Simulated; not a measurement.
# As4Ge4, PBE: a self-consistent calculation at fixed positions

Program: an electronic-structure code (development build), plane waves with its own PAW datasets. The cell is disordered. It was generated, and needn't be a real material.

## Input

Lengths are in Å, energies in eV and positions fractional. Keys for the starting density, mixing and convergence are left out.

```yaml
crystal:
  lattice:
    - [5.596059, 0.091529, 0.329062]
    - [-0.49487, 5.114623, 0.131294]
    - [0.472077, 0.895793, 6.326081]
  atoms:
    - { symbol: As, position: [0.601809, 0.889448, 0.568241] }
    - { symbol: As, position: [0.205745, 0.084087, 0.817014] }
    - { symbol: As, position: [0.737453, 0.087738, 0.056433] }
    - { symbol: As, position: [0.913639, 0.586419, 0.134214] }
    - { symbol: Ge, position: [0.454667, 0.519238, 0.95666] }
    - { symbol: Ge, position: [0.429026, 0.400837, 0.413255] }
    - { symbol: Ge, position: [0.844413, 0.377429, 0.630653] }
    - { symbol: Ge, position: [0.259485, 0.926144, 0.273996] }
kpoints:
  mp_grid: { grid: [3, 4, 3], shift: [0.5, 0.5, 0.0] }
magnetization:
  spin_polarized: false
scf:
  occupations: { method: fermi_dirac }
  lower_state_search: "off"
hamiltonian:
  pseudopotentials: { kind: paw }
  xc: pbe
basis:
  ecutwfc: 420
```

## Result

- Free energy: -36601.4077 eV per cell, -4575.1760 eV per atom (its zero depends on the PAW datasets)
- Energy extrapolated to zero smearing: -36601.3399 eV per cell
- Valence electrons: 116
- k-points at the start of the run: 18
- Spin: not polarised

Electrons near each atom are the smooth valence density's integral over a sphere (radii in Å: As 1.40, Ge 1.40). The spheres may overlap, only waves up to 11 Å⁻¹ are summed, and the values aren't ionic charges.

| Atom | Electrons |
|---|---|
| As 1 | 13.75 |
| As 2 | 13.74 |
| As 3 | 13.77 |
| As 4 | 13.78 |
| Ge 5 | 12.59 |
| Ge 6 | 12.61 |
| Ge 7 | 12.56 |
| Ge 8 | 12.58 |

Long-wave Fourier components of the smooth valence density, as its integral over the cell times exp(-iG·r), in electrons:

| h k l | d, Å | Re | Im |
|---|---|---|---|
| 0 0 1 | 6.257 | 5.71 | -3.22 |
| 1 0 0 | 5.527 | -13.4 | 4.22 |
| 0 1 0 | 5.050 | 1.29 | -6.86 |
| 1 0 1 | 4.486 | 6.96 | -0.17 |
| 0 1 1 | 4.303 | 11.4 | 3.58 |
| 1 -1 0 | 3.932 | -1.93 | -6.98 |
| 1 0 -1 | 3.867 | 13.0 | 1.11 |
| 0 1 -1 | 3.639 | -11.3 | -2.58 |
| 1 1 0 | 3.553 | 1.53 | -10.5 |
| 1 1 1 | 3.421 | 25.3 | 4.46 |
| 1 -1 -1 | 3.370 | 15.0 | -9.52 |
| 1 -1 1 | 3.290 | -6.57 | 4.42 |
| 0 0 2 | 3.128 | 9.31 | -10.0 |
| 1 0 2 | 2.914 | 18.4 | 3.65 |

This state isn't known to be the ground state.
